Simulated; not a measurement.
# SbH4, r2SCAN: a self-consistent calculation at fixed positions

Program: an electronic-structure code (development build), plane waves with its own PAW datasets. The system is an isolated atom, molecule or cluster in a periodic box.

## Input

Lengths are in Å, energies in eV and positions fractional. Keys for the starting density, mixing and convergence are left out.

```yaml
crystal:
  lattice:
    - [10.294663, 0.0, 0.0]
    - [0.0, 9.600898, 0.0]
    - [0.0, 0.0, 9.167779]
  atoms:
    - { symbol: Sb, position: [0.502533112, 0.502924473, 0.498843628] }
    - { symbol: H, position: [0.473783276, 0.621360362, 0.603472036] }
    - { symbol: H, position: [0.353122835, 0.476920711, 0.491342901] }
    - { symbol: H, position: [0.528971716, 0.378639638, 0.396527964] }
    - { symbol: H, position: [0.646877165, 0.531576768, 0.509972392] }
kpoints:
  mp_grid: { grid: [1, 1, 1], shift: [0.0, 0.0, 0.0] }
magnetization:
  spin_polarized: true
scf:
  occupations: { method: fermi_dirac }
hamiltonian:
  pseudopotentials: { kind: paw }
  xc: r2scan
basis:
  ecutwfc: 500
```

## Result

- Free energy: -6556.7689 eV per cell, -1311.3538 eV per atom (its zero depends on the PAW datasets)
- Energy extrapolated to zero smearing: -6556.7636 eV per cell
- Valence electrons: 19
- k-points at the start of the run: 1
- Spin: collinear
- Total spin moment of the cell: about -1.0 μB

Electrons near each atom are the smooth valence density's integral over a sphere (radii in Å: Sb 1.40, H 0.66). The spheres may overlap, only waves up to 11 Å⁻¹ are summed, and the values aren't ionic charges. The spin moments are the program's own, from other spheres that don't overlap.

| Atom | Electrons | Spin moment, μB |
|---|---|---|
| Sb 1 | 13.89 | -0.03 |
| H 2 | 0.81 | 0.01 |
| H 3 | 0.78 | 0.01 |
| H 4 | 0.79 | 0.01 |
| H 5 | 0.81 | 0.01 |

Long-wave Fourier components of the smooth valence density, as its integral over the cell times exp(-iG·r), in electrons:

| h k l | d, Å | Re | Im |
|---|---|---|---|
| 1 0 0 | 10.295 | -17.2 | 0.23 |
| 0 1 0 | 9.601 | -17.3 | 0.31 |
| 0 0 1 | 9.168 | -17.4 | -0.09 |
| 1 1 0 | 7.021 | 15.6 | -0.48 |
| 1 -1 0 | 7.021 | 15.7 | 0.07 |
| 1 0 1 | 6.846 | 15.9 | -0.13 |
| 1 0 -1 | 6.846 | 15.6 | -0.30 |
| 0 1 1 | 6.630 | 15.1 | -0.20 |
| 0 1 -1 | 6.630 | 16.9 | -0.38 |
| 1 1 1 | 5.574 | -13.6 | 0.35 |
| 1 1 -1 | 5.574 | -15.2 | 0.54 |
| 1 -1 1 | 5.574 | -15.5 | -0.14 |
| 1 -1 -1 | 5.574 | -13.7 | 0.01 |
| 2 0 0 | 5.147 | 13.2 | -0.41 |

This state isn't known to be the ground state.
